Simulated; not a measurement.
# BrCd2As4, LC-ωPBE: a self-consistent calculation at fixed positions

Program: an electronic-structure code (development build), plane waves with its own PAW datasets. The system is an isolated atom, molecule or cluster in a periodic box.

## Input

Lengths are in Å, energies in eV and positions fractional. Keys for the starting density, mixing and convergence are left out.

```yaml
crystal:
  lattice:
    - [15.182432, 0.0, 0.0]
    - [0.0, 13.758427, 0.0]
    - [0.0, 0.0, 13.859604]
  atoms:
    - { symbol: Br, position: [0.532447614, 0.372468538, 0.589024594] }
    - { symbol: Cd, position: [0.513807821, 0.485905533, 0.433637044] }
    - { symbol: As, position: [0.662466369, 0.52189708, 0.386422574] }
    - { symbol: As, position: [0.354902959, 0.432224809, 0.369749464] }
    - { symbol: As, position: [0.474231179, 0.627531462, 0.528028453] }
    - { symbol: As, position: [0.337533631, 0.577002653, 0.577625572] }
    - { symbol: Cd, position: [0.347268837, 0.403429339, 0.630250536] }
kpoints:
  mp_grid: { grid: [1, 1, 1], shift: [0, 0, 0] }
magnetization:
  spin_polarized: true
scf:
  occupations: { method: fermi_dirac, width: 0.0106 }
hamiltonian:
  pseudopotentials: { kind: paw }
  xc: lc_wpbe
basis:
  ecutwfc: 420
```

## Result

- Free energy: -38709.2457 eV per cell, -5529.8922 eV per atom (its zero depends on the PAW datasets)
- Energy extrapolated to zero smearing: -38709.2457 eV per cell
- Valence electrons: 107
- k-points at the start of the run: 1
- Spin: collinear
- Total spin moment of the cell: about -1.0 μB

Electrons near each atom are the smooth valence density's integral over a sphere (radii in Å: Br 1.40, Cd 1.40, As 1.40). The spheres may overlap, only waves up to 11 Å⁻¹ are summed, and the values aren't ionic charges. The spin moments are the program's own, from other spheres that don't overlap.

| Atom | Electrons | Spin moment, μB |
|---|---|---|
| Br 1 | 6.09 | -0.07 |
| Cd 2 | 18.97 | -0.03 |
| As 3 | 13.78 | 0.67 |
| As 4 | 13.65 | -0.95 |
| As 5 | 13.95 | -0.49 |
| As 6 | 13.94 | 0.32 |
| Cd 7 | 18.55 | -0.09 |

Long-wave Fourier components of the smooth valence density, as its integral over the cell times exp(-iG·r), in electrons:

| h k l | d, Å | Re | Im |
|---|---|---|---|
| 1 0 0 | 15.182 | -76.3 | -26.6 |
| 0 0 1 | 13.860 | -85.4 | -1.25 |
| 0 1 0 | 13.758 | -91.3 | -4.33 |
| 1 0 1 | 10.236 | 79.8 | 21.2 |
| 1 0 -1 | 10.236 | 45.7 | 17.8 |
| 1 1 0 | 10.195 | 57.8 | 22.3 |
| 1 -1 0 | 10.195 | 71.1 | 19.3 |
| 0 1 1 | 9.764 | 74.3 | 4.69 |
| 0 1 -1 | 9.764 | 71.0 | -5.71 |
| 1 1 1 | 8.213 | -65.7 | -16.5 |
| 1 1 -1 | 8.213 | -34.2 | -10.6 |
| 1 -1 1 | 8.213 | -69.7 | -23.0 |
| 1 -1 -1 | 8.213 | -41.6 | -10.6 |
| 2 0 0 | 7.591 | 14.7 | 29.4 |

This state isn't known to be the ground state.
